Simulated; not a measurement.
# S4Cl4Hg6, r2SCAN: a self-consistent calculation at fixed positions

Program: an electronic-structure code (development build), plane waves with its own PAW datasets. The cell is a known structure type with other elements put in, at an estimated volume. It was generated, and needn't be a real material.

## Input

Lengths are in Å, energies in eV and positions fractional. Keys for the starting density, mixing and convergence are left out.

```yaml
crystal:
  lattice:
    - [-4.449723, 4.449723, 4.449723]
    - [4.449723, -4.449723, 4.449723]
    - [4.449723, 4.449723, -4.449723]
  atoms:
    - { symbol: S, position: [0.548, 0.548, 0.548] }
    - { symbol: S, position: [0.5, 0.0, 0.952] }
    - { symbol: S, position: [0.952, 0.5, 0.0] }
    - { symbol: S, position: [0.0, 0.952, 0.5] }
    - { symbol: Cl, position: [0.028, 0.028, 0.028] }
    - { symbol: Cl, position: [0.5, 0.0, 0.472] }
    - { symbol: Cl, position: [0.472, 0.5, 0.0] }
    - { symbol: Cl, position: [0.0, 0.472, 0.5] }
    - { symbol: Hg, position: [0.25, 0.555, 0.305] }
    - { symbol: Hg, position: [0.75, 0.945, 0.195] }
    - { symbol: Hg, position: [0.305, 0.25, 0.555] }
    - { symbol: Hg, position: [0.195, 0.75, 0.945] }
    - { symbol: Hg, position: [0.555, 0.305, 0.25] }
    - { symbol: Hg, position: [0.945, 0.195, 0.75] }
kpoints:
  mp_grid: { grid: [3, 3, 3], shift: [0.5, 0.5, 0.5] }
magnetization:
  spin_polarized: false
scf:
  occupations: { method: fermi_dirac }
  lower_state_search: "off"
hamiltonian:
  pseudopotentials: { kind: paw }
  xc: r2scan
basis:
  ecutwfc: 500
```

## Result

- Free energy: -90931.6665 eV per cell, -6495.1190 eV per atom (its zero depends on the PAW datasets)
- Energy extrapolated to zero smearing: -90931.6665 eV per cell
- Valence electrons: 172
- k-points at the start of the run: 4
- Spin: not polarised

Electrons near each atom are the smooth valence density's integral over a sphere (radii in Å: S 1.32, Cl 1.28, Hg 1.40). The spheres may overlap, only waves up to 11 Å⁻¹ are summed, and the values aren't ionic charges.

| Atom | Electrons |
|---|---|
| S 1 | 5.29 |
| S 2 | 5.29 |
| S 3 | 5.29 |
| S 4 | 5.29 |
| Cl 5 | 6.20 |
| Cl 6 | 6.20 |
| Cl 7 | 6.20 |
| Cl 8 | 6.20 |
| Hg 9 | 18.54 |
| Hg 10 | 18.54 |
| Hg 11 | 18.54 |
| Hg 12 | 18.54 |
| Hg 13 | 18.54 |
| Hg 14 | 18.54 |

Long-wave Fourier components of the smooth valence density, as its integral over the cell times exp(-iG·r), in electrons:

| h k l | d, Å | Re | Im |
|---|---|---|---|
| 0 0 1 | 6.293 | 0.00 | -20.4 |
| 0 1 0 | 6.293 | 0.00 | -20.4 |
| 0 1 -1 | 6.293 | 0.00 | 20.4 |
| 1 0 0 | 6.293 | 0.00 | -20.4 |
| 1 0 -1 | 6.293 | 0.00 | -20.4 |
| 1 -1 0 | 6.293 | 0.00 | 20.4 |
| 1 1 -1 | 4.450 | -19.6 | 0.00 |
| 1 -1 1 | 4.450 | -19.6 | 0.00 |
| 1 -1 -1 | 4.450 | -19.6 | 0.00 |
| 0 1 1 | 3.633 | 17.2 | 33.1 |
| 0 1 -2 | 3.633 | 17.2 | 33.1 |
| 0 2 -1 | 3.633 | -17.2 | 33.1 |
| 1 0 1 | 3.633 | 17.2 | 33.1 |
| 1 0 -2 | 3.633 | -17.2 | -33.1 |

This state isn't known to be the ground state.
